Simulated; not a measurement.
# MnAuSb, PBE: a self-consistent calculation at fixed positions

Program: an electronic-structure code (development build), plane waves with its own PAW datasets. The cell matches entry 1510238 of the Crystallography Open Database, at 1.017 times its volume per atom.

## Input

Lengths are in Å, energies in eV and positions fractional. Keys for the starting density, mixing and convergence are left out.

```yaml
crystal:
  lattice:
    - [0.0, 3.204771, 3.204771]
    - [3.204771, 0.0, 3.204771]
    - [3.204771, 3.204771, 0.0]
  atoms:
    - { symbol: Mn, position: [0.5, 0.5, 0.5] }
    - { symbol: Au, position: [0.25, 0.25, 0.25] }
    - { symbol: Sb, position: [0.0, 0.0, 0.0] }
kpoints:
  mp_grid: { grid: [5, 5, 5], shift: [0.0, 0.0, 0.0] }
magnetization:
  spin_polarized: false
scf:
  occupations: { method: fermi_dirac }
  lower_state_search: "off"
hamiltonian:
  pseudopotentials: { kind: paw }
  xc: pbe
basis:
  ecutwfc: 420
```

## Result

- Free energy: -23530.2500 eV per cell, -7843.4167 eV per atom (its zero depends on the PAW datasets)
- Energy extrapolated to zero smearing: -23530.0835 eV per cell
- Valence electrons: 49
- k-points at the start of the run: 10
- Spin: not polarised

Electrons near each atom are the smooth valence density's integral over a sphere (radii in Å: Mn 1.40, Au 1.40, Sb 1.40). The spheres may overlap, only waves up to 11 Å⁻¹ are summed, and the values aren't ionic charges.

| Atom | Electrons |
|---|---|
| Mn 1 | 14.09 |
| Au 2 | 17.98 |
| Sb 3 | 13.07 |

Long-wave Fourier components of the smooth valence density, as its integral over the cell times exp(-iG·r), in electrons:

| h k l | d, Å | Re | Im |
|---|---|---|---|
| 0 0 1 | 3.701 | -1.32 | -13.6 |
| 0 1 0 | 3.701 | -1.32 | -13.6 |
| 1 0 0 | 3.701 | -1.32 | -13.6 |
| 1 1 1 | 3.701 | -1.32 | 13.6 |
| 0 1 1 | 3.205 | 7.74 | 0.00 |
| 1 0 1 | 3.205 | 7.74 | 0.00 |
| 1 1 0 | 3.205 | 7.74 | 0.00 |
| 0 1 -1 | 2.266 | 23.7 | 0.00 |
| 1 0 -1 | 2.266 | 23.7 | 0.00 |
| 1 1 2 | 2.266 | 23.7 | 0.00 |
| 1 2 1 | 2.266 | 23.7 | 0.00 |
| 1 -1 0 | 2.266 | 23.7 | 0.00 |
| 2 1 1 | 2.266 | 23.7 | 0.00 |
| 0 1 2 | 1.933 | -1.69 | 6.53 |

This state isn't known to be the ground state.
